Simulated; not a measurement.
# F6Rb2Th, r2SCAN: a self-consistent calculation at fixed positions

Program: an electronic-structure code (development build), plane waves with its own PAW datasets. The cell matches entry 2310863 of the Crystallography Open Database, at 0.997 times its volume per atom.

## Input

Lengths are in Å, energies in eV and positions fractional. Keys for the starting density, mixing and convergence are left out.

```yaml
crystal:
  lattice:
    - [3.421761, 5.92666, 0.0]
    - [-3.421761, 5.92666, 0.0]
    - [0.0, 0.0, 3.826378]
  atoms:
    - { symbol: F, position: [0.22, 0.78, 0.5] }
    - { symbol: F, position: [0.78, 0.0, 0.5] }
    - { symbol: F, position: [0.0, 0.22, 0.5] }
    - { symbol: Rb, position: [0.3333, 0.3334, 0.5] }
    - { symbol: Rb, position: [0.6667, 0.6666, 0.5] }
    - { symbol: F, position: [0.64, 0.36, 0.0] }
    - { symbol: F, position: [0.36, 0.0, 0.0] }
    - { symbol: F, position: [0.0, 0.64, 0.0] }
    - { symbol: Th, position: [0.0, 0.0, 0.0] }
kpoints:
  mp_grid: { grid: [3, 3, 5], shift: [0.0, 0.0, 0.0] }
magnetization:
  spin_polarized: false
scf:
  occupations: { method: fermi_dirac }
  lower_state_search: "off"
hamiltonian:
  pseudopotentials: { kind: paw }
  xc: r2scan
basis:
  ecutwfc: 500
```

## Result

- Free energy: -24676.2003 eV per cell, -2741.8000 eV per atom (its zero depends on the PAW datasets)
- Energy extrapolated to zero smearing: -24676.2003 eV per cell
- Valence electrons: 72
- k-points at the start of the run: 12
- Spin: not polarised

Electrons near each atom are the smooth valence density's integral over a sphere (radii in Å: F 0.96, Rb 1.40, Th 1.40). The spheres may overlap, only waves up to 11 Å⁻¹ are summed, and the values aren't ionic charges.

| Atom | Electrons |
|---|---|
| F 1 | 6.76 |
| F 2 | 6.76 |
| F 3 | 6.76 |
| Rb 4 | 7.49 |
| Rb 5 | 7.49 |
| F 6 | 6.71 |
| F 7 | 6.71 |
| F 8 | 6.71 |
| Th 9 | 8.32 |

Long-wave Fourier components of the smooth valence density, as its integral over the cell times exp(-iG·r), in electrons:

| h k l | d, Å | Re | Im |
|---|---|---|---|
| 0 1 0 | 5.927 | 8.56 | 0.00 |
| 1 0 0 | 5.927 | 8.57 | 0.00 |
| 1 1 0 | 5.927 | 8.57 | 0.00 |
| 0 0 1 | 3.826 | -5.27 | 0.00 |
| 1 -1 0 | 3.422 | 2.64 | -5.67 |
| 1 2 0 | 3.422 | 2.64 | -5.67 |
| 2 1 0 | 3.422 | 2.64 | 5.67 |
| 0 1 1 | 3.215 | -0.60 | 0.00 |
| 0 1 -1 | 3.215 | -0.60 | 0.00 |
| 1 0 1 | 3.215 | -0.60 | 0.00 |
| 1 0 -1 | 3.215 | -0.60 | 0.00 |
| 1 1 1 | 3.215 | -0.60 | 0.00 |
| 1 1 -1 | 3.215 | -0.60 | 0.00 |
| 0 2 0 | 2.963 | -1.65 | 0.00 |

This state isn't known to be the ground state.
